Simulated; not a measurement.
# Cr4As2, PBE: a self-consistent calculation at fixed positions

Program: an electronic-structure code (development build), plane waves with its own PAW datasets. The cell is a slab in vacuum. It was generated, and needn't be a real material.

## Input

Lengths are in Å, energies in eV and positions fractional. Keys for the starting density, mixing and convergence are left out.

```yaml
crystal:
  lattice:
    - [3.692855, 0.0, 0.0]
    - [0.029167, -6.452109, 0.0]
    - [0.0, 0.0, 13.120679]
  atoms:
    - { symbol: Cr, position: [0.037676, 0.975639, 0.05356] }
    - { symbol: Cr, position: [0.478106, 0.995411, 0.181955] }
    - { symbol: Cr, position: [0.998226, 0.352362, 0.201742] }
    - { symbol: Cr, position: [0.503898, 0.717359, 0.057947] }
    - { symbol: As, position: [0.030452, 0.748335, 0.201646] }
    - { symbol: As, position: [0.543003, 0.277073, 0.062408] }
kpoints:
  mp_grid: { grid: [5, 3, 1], shift: [0.5, 0.0, 0.0] }
magnetization:
  spin_polarized: false
scf:
  occupations: { method: fermi_dirac }
  lower_state_search: "off"
hamiltonian:
  pseudopotentials: { kind: paw }
  xc: pbe
basis:
  ecutwfc: 420
```

## Result

- Free energy: -23216.2698 eV per cell, -3869.3783 eV per atom (its zero depends on the PAW datasets)
- Energy extrapolated to zero smearing: -23216.0606 eV per cell
- Valence electrons: 86
- k-points at the start of the run: 8
- Spin: not polarised

Electrons near each atom are the smooth valence density's integral over a sphere (radii in Å: Cr 1.40, As 1.40). The spheres may overlap, only waves up to 11 Å⁻¹ are summed, and the values aren't ionic charges.

| Atom | Electrons |
|---|---|
| Cr 1 | 13.52 |
| Cr 2 | 13.66 |
| Cr 3 | 12.97 |
| Cr 4 | 13.25 |
| As 5 | 14.32 |
| As 6 | 14.12 |

Long-wave Fourier components of the smooth valence density, as the integral over the cell of the density times exp(-iG·r), in electrons:

| h k l | d, Å | Re | Im |
|---|---|---|---|
| 0 0 1 | 13.121 | 53.3 | -54.3 |
| 0 0 2 | 6.560 | -0.90 | -50.7 |
| 0 1 0 | 6.452 | 12.6 | 4.82 |
| 0 1 1 | 5.790 | 13.5 | -4.23 |
| 0 1 -1 | 5.790 | 6.45 | 8.56 |
| 0 1 2 | 4.600 | 5.95 | -10.5 |
| 0 1 -2 | 4.600 | 1.86 | 7.21 |
| 0 0 3 | 4.374 | -13.9 | -13.6 |
| 1 0 0 | 3.693 | -0.02 | -2.75 |
| 0 1 3 | 3.620 | -2.77 | -7.37 |
| 0 1 -3 | 3.620 | 0.31 | 5.07 |
| 1 0 1 | 3.555 | -10.8 | -7.02 |
| 1 0 -1 | 3.555 | -5.11 | 5.93 |
| 0 0 4 | 3.280 | 8.67 | -1.02 |

This state isn't known to be the ground state. Spin polarisation was switched off, and a magnetic state may lie much lower.
